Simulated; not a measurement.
# Ru4B6, PBE: a self-consistent calculation at fixed positions

Program: an electronic-structure code (development build), plane waves with its own PAW datasets. The cell is strained, with displaced atoms. It was generated, and needn't be a real material.

## Input

Lengths are in Å, energies in eV and positions fractional. Keys for the starting density, mixing and convergence are left out.

```yaml
crystal:
  lattice:
    - [1.495922, 2.606493, 0.010956]
    - [-1.454178, 2.582392, 0.021817]
    - [-0.047897, 0.08345, 13.207339]
  atoms:
    - { symbol: Ru, position: [0.3546, 0.306572, 0.134677] }
    - { symbol: Ru, position: [0.643735, 0.689027, 0.637062] }
    - { symbol: Ru, position: [0.350992, 0.294839, 0.361319] }
    - { symbol: Ru, position: [0.675859, 0.657236, 0.868492] }
    - { symbol: B, position: [0.33453, 0.325749, 0.979619] }
    - { symbol: B, position: [0.666479, 0.719834, 0.472459] }
    - { symbol: B, position: [0.342427, 0.292971, 0.527758] }
    - { symbol: B, position: [0.63234, 0.645906, 0.026364] }
    - { symbol: B, position: [0.355876, 0.347018, 0.747088] }
    - { symbol: B, position: [0.652491, 0.714701, 0.248192] }
kpoints:
  mp_grid: { grid: [7, 7, 2], shift: [0.0, 0.5, 0.5] }
magnetization:
  spin_polarized: false
scf:
  occupations: { method: fermi_dirac }
  lower_state_search: "off"
hamiltonian:
  pseudopotentials: { kind: paw }
  xc: pbe
basis:
  ecutwfc: 420
```

## Result

- Free energy: -24451.9360 eV per cell, -2445.1936 eV per atom (its zero depends on the PAW datasets)
- Energy extrapolated to zero smearing: -24451.8884 eV per cell
- Valence electrons: 82
- k-points at the start of the run: 49
- Spin: not polarised

Electrons near each atom are the smooth valence density's integral over a sphere (radii in Å: Ru 1.40, B 1.15). The spheres may overlap, only waves up to 11 Å⁻¹ are summed, and the values aren't ionic charges.

| Atom | Electrons |
|---|---|
| Ru 1 | 15.60 |
| Ru 2 | 15.53 |
| Ru 3 | 15.50 |
| Ru 4 | 15.43 |
| B 5 | 3.40 |
| B 6 | 3.31 |
| B 7 | 3.31 |
| B 8 | 3.41 |
| B 9 | 2.81 |
| B 10 | 2.90 |

Long-wave Fourier components of the smooth valence density, as its integral over the cell times exp(-iG·r), in electrons:

| h k l | d, Å | Re | Im |
|---|---|---|---|
| 0 0 1 | 13.206 | 0.71 | -0.41 |
| 0 0 2 | 6.603 | -2.91 | -0.32 |
| 0 0 3 | 4.402 | 1.46 | 0.73 |
| 0 0 4 | 3.302 | -32.2 | 0.40 |
| 0 0 5 | 2.641 | -2.12 | 0.44 |
| 1 1 0 | 2.594 | -20.9 | -0.60 |
| 1 0 0 | 2.582 | -22.3 | 0.60 |
| 1 1 1 | 2.551 | 19.4 | 1.34 |
| 0 1 0 | 2.546 | -14.7 | -1.05 |
| 1 1 -1 | 2.539 | -17.3 | -1.36 |
| 1 0 -1 | 2.534 | 18.2 | -0.34 |
| 1 0 1 | 2.534 | -17.3 | 1.48 |
| 0 1 1 | 2.506 | -21.7 | -2.48 |
| 0 1 -1 | 2.495 | 17.4 | 1.62 |

This state isn't known to be the ground state.
